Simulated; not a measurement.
# LaO6N3, PBE: a self-consistent calculation at fixed positions

Program: an electronic-structure code (development build), plane waves with its own PAW datasets. The cell is strained, with displaced atoms. It was generated, and needn't be a real material.

## Input

Lengths are in Å, energies in eV and positions fractional. Keys for the starting density, mixing and convergence are left out.

```yaml
crystal:
  lattice:
    - [5.207373, 3.046827, 1.317555]
    - [-5.265713, 3.097102, 1.431606]
    - [0.014369, -6.153379, 1.39581]
  atoms:
    - { symbol: La, position: [0.272776, 0.280582, 0.291077] }
    - { symbol: O, position: [0.562622, 0.167392, 0.156013] }
    - { symbol: O, position: [0.152861, 0.54698, 0.157857] }
    - { symbol: O, position: [0.151206, 0.143209, 0.559156] }
    - { symbol: O, position: [0.615973, 0.874674, 0.87369] }
    - { symbol: O, position: [0.855374, 0.595443, 0.863478] }
    - { symbol: O, position: [0.870958, 0.862994, 0.607478] }
    - { symbol: "N", position: [0.430401, 0.889328, 0.88338] }
    - { symbol: "N", position: [0.893544, 0.437379, 0.894132] }
    - { symbol: "N", position: [0.902394, 0.881887, 0.431182] }
kpoints:
  mp_grid: { grid: [5, 5, 5], shift: [0.0, 0.5, 0.5] }
magnetization:
  spin_polarized: false
scf:
  occupations: { method: fermi_dirac }
  lower_state_search: "off"
hamiltonian:
  pseudopotentials: { kind: paw }
  xc: pbe
basis:
  ecutwfc: 420
```

## Result

- Free energy: -10800.0459 eV per cell, -1080.0046 eV per atom (its zero depends on the PAW datasets)
- Energy extrapolated to zero smearing: -10800.0451 eV per cell
- Valence electrons: 62
- k-points at the start of the run: 63
- Spin: not polarised

Electrons near each atom are the smooth valence density's integral over a sphere (radii in Å: La 1.40, O 0.95, N 1.02). The spheres may overlap, only waves up to 11 Å⁻¹ are summed, and the values aren't ionic charges.

| Atom | Electrons |
|---|---|
| La 1 | 8.14 |
| O 2 | 5.87 |
| O 3 | 5.95 |
| O 4 | 6.14 |
| O 5 | 6.09 |
| O 6 | 6.14 |
| O 7 | 5.98 |
| N 8 | 6.00 |
| N 9 | 6.23 |
| N 10 | 6.29 |

Long-wave Fourier components of the smooth valence density, as its integral over the cell times exp(-iG·r), in electrons:

| h k l | d, Å | Re | Im |
|---|---|---|---|
| 0 1 -1 | 5.325 | 4.72 | -1.12 |
| 1 0 -1 | 5.281 | 4.44 | 1.68 |
| 1 -1 0 | 5.236 | 5.05 | -0.77 |
| 0 1 0 | 3.798 | 4.35 | 1.29 |
| 0 0 1 | 3.787 | 4.39 | 1.73 |
| 1 0 0 | 3.740 | 5.52 | 2.03 |
| 1 -1 -1 | 3.092 | -20.4 | 0.62 |
| 1 1 -1 | 3.075 | -20.2 | 0.16 |
| 1 1 -2 | 3.075 | -9.78 | 4.09 |
| 1 -2 1 | 3.048 | -10.0 | 3.62 |
| 1 -1 1 | 3.046 | -19.4 | 1.09 |
| 2 -1 -1 | 3.023 | -10.2 | -1.50 |
| 0 2 -1 | 2.678 | 12.0 | -4.89 |
| 1 0 -2 | 2.676 | 11.4 | 4.76 |

This state isn't known to be the ground state.
